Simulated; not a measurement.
# Se4PtNb2, PBE: a self-consistent calculation at fixed positions

Program: an electronic-structure code (development build), plane waves with its own PAW datasets. The cell is a known structure type with other elements put in, then strained and with its atoms displaced. It was generated, and needn't be a real material.

## Input

Lengths are in Å, energies in eV and positions fractional. Keys for the starting density, mixing and convergence are left out.

```yaml
crystal:
  lattice:
    - [0.078677, 3.672486, -0.012059]
    - [4.083696, -1.765453, 5.541957]
    - [3.068924, 0.087762, -5.473943]
  atoms:
    - { symbol: Se, position: [0.611517, 0.282602, 0.997077] }
    - { symbol: Se, position: [0.355982, 0.744366, 0.068184] }
    - { symbol: Pt, position: [0.00832, 0.013456, 0.959082] }
    - { symbol: Se, position: [0.903722, 0.803759, 0.569582] }
    - { symbol: Se, position: [0.133725, 0.177844, 0.415984] }
    - { symbol: Nb, position: [0.241573, 0.514444, 0.30068] }
    - { symbol: Nb, position: [0.733692, 0.497391, 0.687452] }
kpoints:
  mp_grid: { grid: [5, 3, 3], shift: [0.0, 0.5, 0.0] }
magnetization:
  spin_polarized: false
scf:
  occupations: { method: fermi_dirac, width: 0.0344 }
  lower_state_search: "off"
hamiltonian:
  pseudopotentials: { kind: paw }
  xc: pbe
basis:
  ecutwfc: 420
```

## Result

- Free energy: -43506.5645 eV per cell, -6215.2235 eV per atom (its zero depends on the PAW datasets)
- Energy extrapolated to zero smearing: -43506.5499 eV per cell
- Valence electrons: 108
- k-points at the start of the run: 23
- Spin: not polarised

Electrons near each atom are the smooth valence density's integral over a sphere (radii in Å: Se 1.40, Pt 1.40, Nb 1.40). The spheres may overlap, only waves up to 11 Å⁻¹ are summed, and the values aren't ionic charges.

| Atom | Electrons |
|---|---|
| Se 1 | 15.22 |
| Se 2 | 15.01 |
| Pt 3 | 17.10 |
| Se 4 | 15.39 |
| Se 5 | 15.02 |
| Nb 6 | 11.33 |
| Nb 7 | 11.13 |

Long-wave Fourier components of the smooth valence density, as its integral over the cell times exp(-iG·r), in electrons:

| h k l | d, Å | Re | Im |
|---|---|---|---|
| 0 1 0 | 6.301 | 1.64 | 0.41 |
| 0 0 1 | 5.728 | 9.51 | -3.11 |
| 0 1 -1 | 5.500 | 13.7 | -6.67 |
| 0 1 1 | 3.574 | 2.66 | -0.38 |
| 1 0 0 | 3.557 | 13.2 | -4.53 |
| 1 -1 0 | 3.491 | 18.0 | -6.09 |
| 0 2 -1 | 3.410 | 8.46 | -3.67 |
| 1 -1 1 | 3.202 | 1.20 | 7.30 |
| 0 2 0 | 3.150 | -11.9 | -1.14 |
| 0 1 -2 | 3.133 | -3.18 | -11.1 |
| 1 0 -1 | 3.132 | 5.13 | -5.15 |
| 1 0 1 | 2.922 | -40.1 | 4.10 |
| 0 0 2 | 2.864 | 28.9 | -2.08 |
| 1 1 0 | 2.812 | 21.0 | -0.60 |

This state isn't known to be the ground state.
